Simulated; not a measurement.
# IrAlF5, PBE: a self-consistent calculation at fixed positions

Program: an electronic-structure code (development build), plane waves with its own PAW datasets. The cell is a known structure type with other elements put in, then strained and with its atoms displaced. It was generated, and needn't be a real material.

## Input

Lengths are in Å, energies in eV and positions fractional. Keys for the starting density, mixing and convergence are left out.

```yaml
crystal:
  lattice:
    - [0.005703, -0.033312, 3.586956]
    - [3.756023, -3.168214, 1.828112]
    - [3.754735, 3.173455, -1.816413]
  atoms:
    - { symbol: Ir, position: [0.057107, 0.980938, 0.007013] }
    - { symbol: Al, position: [0.004176, 0.477282, 0.503424] }
    - { symbol: F, position: [0.988831, 0.749867, 0.725132] }
    - { symbol: F, position: [0.016243, 0.277824, 0.239576] }
    - { symbol: F, position: [0.508227, 0.519448, 0.47138] }
    - { symbol: F, position: [0.807531, 0.743499, 0.235173] }
    - { symbol: F, position: [0.258464, 0.266542, 0.720262] }
kpoints:
  mp_grid: { grid: [6, 4, 4], shift: [0.0, 0.0, 0.0] }
magnetization:
  spin_polarized: false
scf:
  occupations: { method: fermi_dirac }
  lower_state_search: "off"
hamiltonian:
  pseudopotentials: { kind: paw }
  xc: pbe
basis:
  ecutwfc: 420
```

## Result

- Free energy: -16511.0216 eV per cell, -2358.7174 eV per atom (its zero depends on the PAW datasets)
- Energy extrapolated to zero smearing: -16510.9334 eV per cell
- Valence electrons: 55
- k-points at the start of the run: 52
- Spin: not polarised

Electrons near each atom are the smooth valence density's integral over a sphere (radii in Å: Ir 1.40, Al 1.40, F 0.96). The spheres may overlap, only waves up to 11 Å⁻¹ are summed, and the values aren't ionic charges.

| Atom | Electrons |
|---|---|
| Ir 1 | 15.68 |
| Al 2 | 8.00 |
| F 3 | 6.81 |
| F 4 | 6.82 |
| F 5 | 6.86 |
| F 6 | 6.77 |
| F 7 | 6.93 |

Long-wave Fourier components of the smooth valence density, as its integral over the cell times exp(-iG·r), in electrons:

| h k l | d, Å | Re | Im |
|---|---|---|---|
| 0 0 1 | 4.834 | 4.51 | -1.85 |
| 0 1 0 | 4.827 | 3.51 | 2.30 |
| 0 1 1 | 3.755 | 18.6 | 2.35 |
| 1 1 0 | 3.240 | 2.37 | -0.73 |
| 1 0 -1 | 3.232 | 4.85 | -0.82 |
| 0 1 -1 | 3.154 | 16.1 | -0.14 |
| 1 1 -1 | 3.143 | 15.8 | -2.10 |
| 1 0 0 | 3.093 | 17.1 | -3.86 |
| 0 0 2 | 2.417 | -6.00 | -3.80 |
| 0 2 0 | 2.413 | -6.30 | 3.06 |
| 1 2 0 | 2.413 | -5.72 | 2.38 |
| 1 0 -2 | 2.408 | -6.43 | 2.41 |
| 1 1 1 | 2.392 | -5.19 | -2.42 |
| 1 -1 -1 | 2.384 | -5.44 | -2.95 |

This state isn't known to be the ground state.
